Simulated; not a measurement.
# Er2Se2, a composed functional: a self-consistent calculation at fixed positions

Program: an electronic-structure code (development build), plane waves with its own PAW datasets. The cell is a known structure type with other elements put in, at an estimated volume. It was generated, and needn't be a real material.

## Input

Lengths are in Å, energies in eV and positions fractional. Keys for the starting density, mixing and convergence are left out.

```yaml
crystal:
  lattice:
    - [3.016581, 6.033162, 3.016581]
    - [3.016581, 0.0, 3.016581]
    - [-3.016581, 0.0, 3.016581]
  atoms:
    - { symbol: Er, position: [0.0, 0.0, 0.0], spin: 3.0 }
    - { symbol: Er, position: [0.5, 0.0, 0.5], spin: 3.0 }
    - { symbol: Se, position: [0.0, 0.5, 0.5] }
    - { symbol: Se, position: [0.5, 0.5, 0.0] }
kpoints:
  mp_grid: { grid: [3, 5, 4], shift: [0.0, 0.0, 0.0] }
magnetization:
  spin_polarized: true
scf:
  occupations: { method: cold, width: 0.0122 }
hamiltonian:
  pseudopotentials: { kind: paw }
  xc: { exchange: r2scan, correlation: pbe }
basis:
  ecutwfc: 500
```

## Result

- Free energy: -35158.6287 eV per cell, -8789.6572 eV per atom (its zero depends on the PAW datasets)
- Energy extrapolated to zero smearing: -35158.6287 eV per cell
- Valence electrons: 76
- k-points at the start of the run: 24
- Spin: collinear
- Total spin moment of the cell: about 5.0 μB

Electrons near each atom are the smooth valence density's integral over a sphere (radii in Å: Er 1.40, Se 1.40). The spheres may overlap, only waves up to 11 Å⁻¹ are summed, and the values aren't ionic charges. The spin moments are the program's own, from other spheres that don't overlap.

| Atom | Electrons | Spin moment, μB |
|---|---|---|
| Er 1 | 19.78 | 2.57 |
| Er 2 | 19.78 | 2.57 |
| Se 3 | 15.17 | -0.02 |
| Se 4 | 15.17 | -0.02 |

Long-wave Fourier components of the smooth valence density, as its integral over the cell times exp(-iG·r), in electrons:

| h k l | d, Å | Re | Im |
|---|---|---|---|
| 0 1 0 | 3.483 | 7.59 | 0.00 |
| 1 0 1 | 3.483 | 7.58 | 0.00 |
| 1 0 -1 | 3.483 | 7.58 | 0.00 |
| 2 1 0 | 3.483 | 7.61 | 0.00 |
| 1 1 1 | 3.017 | 50.9 | 0.00 |
| 1 1 -1 | 3.017 | 50.9 | 0.00 |
| 2 0 0 | 3.017 | 50.9 | 0.00 |
| 0 0 2 | 2.133 | 38.5 | 0.00 |
| 1 -1 1 | 2.133 | 38.5 | 0.00 |
| 1 -1 -1 | 2.133 | 38.5 | 0.00 |
| 2 2 0 | 2.133 | 38.5 | 0.00 |
| 3 1 1 | 2.133 | 38.5 | 0.00 |
| 3 1 -1 | 2.133 | 38.5 | 0.00 |
| 0 1 -2 | 1.819 | 4.33 | 0.00 |

A later search on this cell and these settings reached a state 4.0 meV per atom lower, so the state above isn't the ground state. An open f shell has many self-consistent states, and a run often ends in a higher one.
